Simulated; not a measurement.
# As4Pr2Pd4, PBE +U: a self-consistent calculation at fixed positions

Program: an electronic-structure code (development build), plane waves with its own PAW datasets. The cell is a known structure type with other elements put in, at an estimated volume. It was generated, and needn't be a real material.

## Input

Lengths are in Å, energies in eV and positions fractional. Keys for the starting density, mixing and convergence are left out.

```yaml
crystal:
  lattice:
    - [4.16834583, 0.0, 0.0]
    - [0.0, 4.16834583, 0.0]
    - [0.0, 0.0, 10.15564329]
  atoms:
    - { symbol: As, position: [0.75, 0.25, 0.5] }
    - { symbol: As, position: [0.25, 0.75, 0.5] }
    - { symbol: As, position: [0.25, 0.25, 0.8764] }
    - { symbol: As, position: [0.75, 0.75, 0.1236] }
    - { symbol: Pr, position: [0.25, 0.25, 0.2423], spin: 2.0 }
    - { symbol: Pr, position: [0.75, 0.75, 0.7577], spin: -2.0 }
    - { symbol: Pd, position: [0.75, 0.25, 0.0], spin: 1.0 }
    - { symbol: Pd, position: [0.25, 0.75, 0.0], spin: -1.0 }
    - { symbol: Pd, position: [0.25, 0.25, 0.6261], spin: 1.0 }
    - { symbol: Pd, position: [0.75, 0.75, 0.3739], spin: -1.0 }
kpoints:
  mp_grid: { grid: [4, 4, 2], shift: [0.0, 0.0, 0.0] }
magnetization:
  spin_polarized: true
scf:
  occupations: { method: fermi_dirac, width: 0.083 }
hamiltonian:
  pseudopotentials: { kind: paw }
  xc: pbe
  hubbard:
    projectors: all-electron-ortho-atomic
    sites: [{ species: Pr, l: f, u_eff: 4.58 }]
basis:
  ecutwfc: 420
```

## Result

- Free energy: -61191.3330 eV per cell, -6119.1333 eV per atom (its zero depends on the PAW datasets)
- Energy extrapolated to zero smearing: -61191.2897 eV per cell
- Valence electrons: 158
- k-points at the start of the run: 18
- Spin: collinear
- Total spin moment of the cell: about 0.0 μB

Electrons near each atom are the smooth valence density's integral over a sphere (radii in Å: As 1.40, Pr 1.40, Pd 1.40). The spheres may overlap, only waves up to 11 Å⁻¹ are summed, and the values aren't ionic charges. The spin moments are the program's own, from other spheres that don't overlap.

| Atom | Electrons | Spin moment, μB |
|---|---|---|
| As 1 | 14.43 | 0.00 |
| As 2 | 14.43 | 0.00 |
| As 3 | 14.56 | 0.01 |
| As 4 | 14.56 | -0.01 |
| Pr 5 | 10.41 | 2.03 |
| Pr 6 | 10.41 | -2.03 |
| Pd 7 | 17.72 | 0.00 |
| Pd 8 | 17.73 | 0.00 |
| Pd 9 | 17.74 | 0.01 |
| Pd 10 | 17.74 | -0.01 |

Long-wave Fourier components of the smooth valence density, as the integral over the cell of the density times exp(-iG·r), in electrons:

| h k l | d, Å | Re | Im |
|---|---|---|---|
| 0 0 1 | 10.156 | 3.24 | 0.00 |
| 0 0 2 | 5.078 | 37.6 | 0.00 |
| 0 1 1 | 3.856 | 20.8 | 0.00 |
| 0 1 -1 | 3.856 | -20.8 | 0.00 |
| 1 0 1 | 3.856 | 20.8 | 0.00 |
| 1 0 -1 | 3.856 | -20.8 | 0.00 |
| 0 0 3 | 3.385 | 5.32 | 0.00 |
| 0 1 2 | 3.222 | -4.78 | 0.00 |
| 0 1 -2 | 3.222 | 4.78 | 0.00 |
| 1 0 2 | 3.222 | -4.78 | 0.00 |
| 1 0 -2 | 3.222 | 4.78 | 0.00 |
| 1 1 0 | 2.947 | -10.7 | 0.00 |
| 1 -1 0 | 2.947 | 10.7 | 0.00 |
| 1 1 1 | 2.831 | 4.24 | 0.00 |

This state isn't known to be the ground state. An open f shell has many self-consistent states, and a run often ends in a higher one.
